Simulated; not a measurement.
# OH, a composed functional: a self-consistent calculation at fixed positions

Program: an electronic-structure code (development build), plane waves with its own PAW datasets. The system is an isolated atom, molecule or cluster in a periodic box.

## Input

Lengths are in Å, energies in eV and positions fractional. Keys for the starting density, mixing and convergence are left out.

```yaml
crystal:
  lattice:
    - [8.581799, 0.0, 0.0]
    - [0.0, 8.068262, 0.0]
    - [0.0, 0.0, 7.844892]
  atoms:
    - { symbol: O, position: [0.54958072, 0.476358996, 0.519749967], spin: 1.0 }
    - { symbol: H, position: [0.45041928, 0.523641004, 0.480250033], spin: 0.0 }
kpoints:
  mp_grid: { grid: [1, 1, 1], shift: [0.0, 0.0, 0.0] }
magnetization:
  spin_polarized: true
scf:
  occupations: { method: fermi_dirac }
hamiltonian:
  pseudopotentials: { kind: paw }
  xc: { exchange: r2scan, correlation: pbe }
basis:
  ecutwfc: 500
```

## Result

- Free energy: -581.5405 eV per cell, -290.7702 eV per atom (its zero depends on the PAW datasets)
- Energy extrapolated to zero smearing: -581.5405 eV per cell
- Valence electrons: 7
- k-points at the start of the run: 1
- Spin: collinear
- Total spin moment of the cell: about 1.0 μB

Electrons near each atom are the smooth valence density's integral over a sphere (radii in Å: O 0.95, H 0.66). The spheres may overlap, only waves up to 11 Å⁻¹ are summed, and the values aren't ionic charges. The spin moments are the program's own, from other spheres that don't overlap.

| Atom | Electrons | Spin moment, μB |
|---|---|---|
| O 1 | 5.51 | 0.33 |
| H 2 | 1.02 | -0.01 |

Long-wave Fourier components of the smooth valence density, as its integral over the cell times exp(-iG·r), in electrons:

| h k l | d, Å | Re | Im |
|---|---|---|---|
| 1 0 0 | 8.582 | -6.36 | 1.66 |
| 0 1 0 | 8.068 | -6.53 | -0.80 |
| 0 0 1 | 7.845 | -6.60 | 0.67 |
| 1 1 0 | 5.878 | 6.19 | -0.83 |
| 1 -1 0 | 5.878 | 5.69 | -2.28 |
| 1 0 1 | 5.790 | 5.75 | -2.17 |
| 1 0 -1 | 5.790 | 6.24 | -0.96 |
| 0 1 1 | 5.625 | 6.30 | 0.12 |
| 0 1 -1 | 5.625 | 6.03 | 1.37 |
| 1 1 1 | 4.704 | -5.74 | 1.38 |
| 1 1 -1 | 4.704 | -5.95 | 0.19 |
| 1 -1 1 | 4.704 | -5.02 | 2.68 |
| 1 -1 -1 | 4.704 | -5.73 | 1.62 |
| 2 0 0 | 4.291 | 4.74 | -2.74 |

This state isn't known to be the ground state.
